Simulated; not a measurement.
# Cu2V2Se4, a composed functional: a self-consistent calculation at fixed positions

Program: an electronic-structure code (development build), plane waves with its own PAW datasets. The cell is a known structure type with other elements put in, at an estimated volume. It was generated, and needn't be a real material.

## Input

Lengths are in Å, energies in eV and positions fractional. Keys for the starting density, mixing and convergence are left out.

```yaml
crystal:
  lattice:
    - [0.0, 5.52389883, 0.0]
    - [5.52389883, 0.0, 0.0]
    - [2.76194942, 2.76194942, -5.41959644]
  atoms:
    - { symbol: Cu, position: [0.0, 0.0, 0.0] }
    - { symbol: Cu, position: [0.75, 0.25, 0.5] }
    - { symbol: V, position: [0.5, 0.5, 0.0] }
    - { symbol: V, position: [0.25, 0.75, 0.5] }
    - { symbol: Se, position: [0.375, 0.37562, 0.75] }
    - { symbol: Se, position: [0.62438, 0.125, 0.25] }
    - { symbol: Se, position: [0.875, 0.87438, 0.75] }
    - { symbol: Se, position: [0.12562, 0.625, 0.25] }
kpoints:
  mp_grid: { grid: [4, 4, 4], shift: [0.0, 0.0, 0.5] }
magnetization:
  spin_polarized: false
scf:
  occupations: { method: fermi_dirac }
  lower_state_search: "off"
hamiltonian:
  pseudopotentials: { kind: paw }
  xc: { exchange: slater, correlation: pbe }
basis:
  ecutwfc: 420
```

## Result

- Free energy: -40101.6323 eV per cell, -5012.7040 eV per atom (its zero depends on the PAW datasets)
- Energy extrapolated to zero smearing: -40101.4498 eV per cell
- Valence electrons: 128
- k-points at the start of the run: 11
- Spin: not polarised

Electrons near each atom are the smooth valence density's integral over a sphere (radii in Å: Cu 1.40, V 1.40, Se 1.40). The spheres may overlap, only waves up to 11 Å⁻¹ are summed, and the values aren't ionic charges.

| Atom | Electrons |
|---|---|
| Cu 1 | 18.66 |
| Cu 2 | 18.66 |
| V 3 | 12.29 |
| V 4 | 12.29 |
| Se 5 | 15.22 |
| Se 6 | 15.22 |
| Se 7 | 15.22 |
| Se 8 | 15.22 |

Long-wave Fourier components of the smooth valence density, as its integral over the cell times exp(-iG·r), in electrons:

| h k l | d, Å | Re | Im |
|---|---|---|---|
| 0 1 0 | 4.922 | 6.19 | -6.19 |
| 0 1 1 | 4.922 | 6.19 | 6.19 |
| 1 0 0 | 4.922 | 6.19 | 6.19 |
| 1 0 1 | 4.922 | 6.19 | -6.19 |
| 1 1 2 | 3.169 | 46.9 | -44.9 |
| 1 1 0 | 3.169 | 46.9 | 44.9 |
| 1 -1 1 | 3.169 | 46.9 | 44.9 |
| 1 -1 -1 | 3.169 | 46.9 | -44.9 |
| 0 1 2 | 3.024 | 6.30 | -6.30 |
| 1 0 2 | 3.024 | 6.30 | 6.30 |
| 0 1 -1 | 3.024 | 6.30 | 6.30 |
| 1 0 -1 | 3.024 | 6.30 | -6.30 |
| 0 2 1 | 2.762 | 2.49 | 0.00 |
| 2 0 1 | 2.762 | 2.49 | 0.00 |

This state isn't known to be the ground state.
